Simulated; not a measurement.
# V2Fe4O8, PBE +U: a self-consistent calculation at fixed positions

Program: an electronic-structure code (development build), plane waves with its own PAW datasets. The cell is a known structure type with other elements put in, at an estimated volume. It was generated, and needn't be a real material.

## Input

Lengths are in Å, energies in eV and positions fractional. Keys for the starting density, mixing and convergence are left out.

```yaml
crystal:
  lattice:
    - [0.0, 3.94511142, 3.94511142]
    - [3.94511142, 0.0, 3.94511142]
    - [3.94511142, 3.94511142, 0.0]
  atoms:
    - { symbol: V, position: [0.0, 0.0, 0.0], spin: -2.0 }
    - { symbol: V, position: [0.25, 0.25, 0.25], spin: -2.0 }
    - { symbol: Fe, position: [0.625, 0.625, 0.625], spin: 4.0 }
    - { symbol: Fe, position: [0.125, 0.625, 0.625], spin: 4.0 }
    - { symbol: Fe, position: [0.625, 0.625, 0.125], spin: 4.0 }
    - { symbol: Fe, position: [0.625, 0.125, 0.625], spin: 4.0 }
    - { symbol: O, position: [0.375, 0.375, 0.375] }
    - { symbol: O, position: [0.375, 0.875, 0.875] }
    - { symbol: O, position: [0.375, 0.375, 0.875] }
    - { symbol: O, position: [0.875, 0.375, 0.875] }
    - { symbol: O, position: [0.875, 0.375, 0.375] }
    - { symbol: O, position: [0.875, 0.875, 0.875] }
    - { symbol: O, position: [0.375, 0.875, 0.375] }
    - { symbol: O, position: [0.875, 0.875, 0.375] }
kpoints:
  mp_grid: { grid: [4, 4, 4], shift: [0.0, 0.0, 0.0] }
magnetization:
  spin_polarized: true
scf:
  occupations: { method: fermi_dirac }
hamiltonian:
  pseudopotentials: { kind: paw }
  xc: pbe
  hubbard:
    projectors: all-electron-ortho-atomic
    sites:
      - { species: Fe, l: d, u_eff: 5.05 }
      - { species: V, l: d, u_eff: 5.18 }
basis:
  ecutwfc: 420
```

## Result

- Free energy: -28267.0726 eV per cell, -2019.0766 eV per atom (its zero depends on the PAW datasets)
- Energy extrapolated to zero smearing: -28267.0726 eV per cell
- Valence electrons: 138
- k-points at the start of the run: 36 (the crystal's symmetry wasn't imposed)
- Spin: collinear
- Total spin moment of the cell: about 14.0 μB

Electrons near each atom are the smooth valence density's integral over a sphere (radii in Å: V 1.40, Fe 1.40, O 0.95). The spheres may overlap, only waves up to 11 Å⁻¹ are summed, and the values aren't ionic charges. The spin moments are the program's own, from other spheres that don't overlap.

| Atom | Electrons | Spin moment, μB |
|---|---|---|
| V 1 | 14.97 | -0.50 |
| V 2 | 14.97 | -0.50 |
| Fe 3 | 16.49 | 3.27 |
| Fe 4 | 16.49 | 3.29 |
| Fe 5 | 16.49 | 3.27 |
| Fe 6 | 16.49 | 3.29 |
| O 7 | 5.96 | 0.08 |
| O 8 | 5.96 | 0.07 |
| O 9 | 5.96 | 0.08 |
| O 10 | 5.96 | 0.07 |
| O 11 | 5.96 | 0.07 |
| O 12 | 5.96 | 0.08 |
| O 13 | 5.96 | 0.07 |
| O 14 | 5.96 | 0.08 |

Long-wave Fourier components of the smooth valence density, as its integral over the cell times exp(-iG·r), in electrons:

| h k l | d, Å | Re | Im |
|---|---|---|---|
| 0 0 1 | 4.555 | -8.81 | 8.81 |
| 0 1 0 | 4.555 | -8.81 | 8.81 |
| 1 0 0 | 4.555 | -8.81 | 8.81 |
| 1 1 1 | 4.555 | -8.81 | -8.81 |
| 1 1 0 | 3.945 | 0.00 | -0.04 |
| 0 1 -1 | 2.790 | 15.6 | 0.00 |
| 1 0 -1 | 2.790 | 15.8 | 0.00 |
| 1 1 2 | 2.790 | 15.8 | 0.00 |
| 1 2 1 | 2.790 | 15.8 | 0.00 |
| 1 -1 0 | 2.790 | 15.8 | 0.00 |
| 2 1 1 | 2.790 | 15.6 | 0.00 |
| 0 1 2 | 2.379 | 20.7 | 20.7 |
| 0 2 1 | 2.379 | 20.9 | 20.9 |
| 1 0 2 | 2.379 | 20.8 | 20.8 |

This state isn't known to be the ground state.
